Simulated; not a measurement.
# O8V4, a composed functional +U: a self-consistent calculation at fixed positions

Program: an electronic-structure code (development build), plane waves with its own PAW datasets. The cell is strained, with displaced atoms. It was generated, and needn't be a real material.

## Input

Lengths are in Å, energies in eV and positions fractional. Keys for the starting density, mixing and convergence are left out.

```yaml
crystal:
  lattice:
    - [4.65908133, 2.99070442, -0.04257849]
    - [4.60484, -2.90521527, -0.01650904]
    - [0.05368424, 0.02072399, -4.64232655]
  atoms:
    - { symbol: O, position: [0.12345477, 0.11876735, 0.21860493] }
    - { symbol: O, position: [0.87893649, 0.87362449, 0.77824508] }
    - { symbol: V, position: [0.25372343, 0.7427222, 0.99234466] }
    - { symbol: V, position: [0.73091495, 0.26883873, 0.9978324] }
    - { symbol: V, position: [0.23274502, 0.2485012, 0.50203519] }
    - { symbol: V, position: [0.75938825, 0.75214787, 0.50838721] }
    - { symbol: O, position: [0.3732267, 0.90917023, 0.68270948] }
    - { symbol: O, position: [0.08375555, 0.63223289, 0.30324675] }
    - { symbol: O, position: [0.61629631, 0.11229401, 0.31088739] }
    - { symbol: O, position: [0.89845232, 0.37584956, 0.69070592] }
    - { symbol: O, position: [0.60871041, 0.61805453, 0.19473797] }
    - { symbol: O, position: [0.39178252, 0.38758634, 0.80687747] }
kpoints:
  mp_grid: { grid: [4, 4, 4], shift: [0.0, 0.0, 0.0] }
magnetization:
  spin_polarized: false
scf:
  occupations: { method: cold, width: 0.0276 }
  lower_state_search: "off"
hamiltonian:
  pseudopotentials: { kind: paw }
  xc: { exchange: r2scan, correlation: pbe }
  hubbard:
    projectors: all-electron-ortho-atomic
    sites: [{ species: V, l: d, u_eff: 5.31 }]
basis:
  ecutwfc: 500
```

## Result

- Free energy: -16203.8394 eV per cell, -1350.3200 eV per atom (its zero depends on the PAW datasets)
- Energy extrapolated to zero smearing: -16203.8394 eV per cell
- Valence electrons: 100
- k-points at the start of the run: 36
- Spin: not polarised

Electrons near each atom are the smooth valence density's integral over a sphere (radii in Å: O 0.95, V 1.40). The spheres may overlap, only waves up to 11 Å⁻¹ are summed, and the values aren't ionic charges.

| Atom | Electrons |
|---|---|
| O 1 | 5.76 |
| O 2 | 5.79 |
| V 3 | 12.61 |
| V 4 | 12.78 |
| V 5 | 13.27 |
| V 6 | 13.32 |
| O 7 | 5.80 |
| O 8 | 5.80 |
| O 9 | 5.76 |
| O 10 | 5.82 |
| O 11 | 5.77 |
| O 12 | 5.80 |

Eigenvalues of the Hubbard occupation matrices (for one spin):

- V 3 3d: 0.08 0.10 0.17 0.24 0.97
- V 4 3d: 0.09 0.11 0.17 0.25 0.96
- V 5 3d: 0.12 0.28 0.28 0.37 0.41
- V 6 3d: 0.12 0.28 0.29 0.36 0.41

Long-wave Fourier components of the smooth valence density, as its integral over the cell times exp(-iG·r), in electrons:

| h k l | d, Å | Re | Im |
|---|---|---|---|
| 1 0 0 | 5.015 | 0.71 | 0.19 |
| 0 1 0 | 4.932 | -0.69 | -0.03 |
| 0 0 1 | 4.642 | -1.90 | 1.08 |
| 1 1 0 | 4.631 | -1.26 | -0.22 |
| 1 0 1 | 3.436 | -3.80 | -0.19 |
| 0 1 1 | 3.384 | -3.55 | 0.07 |
| 1 0 -1 | 3.378 | -4.49 | -0.23 |
| 0 1 -1 | 3.377 | -3.72 | 0.30 |
| 1 1 1 | 3.308 | 34.8 | 0.86 |
| 1 1 -1 | 3.249 | 36.7 | 0.87 |
| 1 -1 0 | 2.947 | 0.32 | -2.68 |
| 2 1 0 | 2.756 | -6.69 | -0.05 |
| 1 2 0 | 2.715 | -5.37 | -0.82 |
| 2 0 0 | 2.507 | -22.3 | -1.64 |

A later search on this cell and these settings reached a state 13 meV per atom lower, so the state above isn't the ground state.
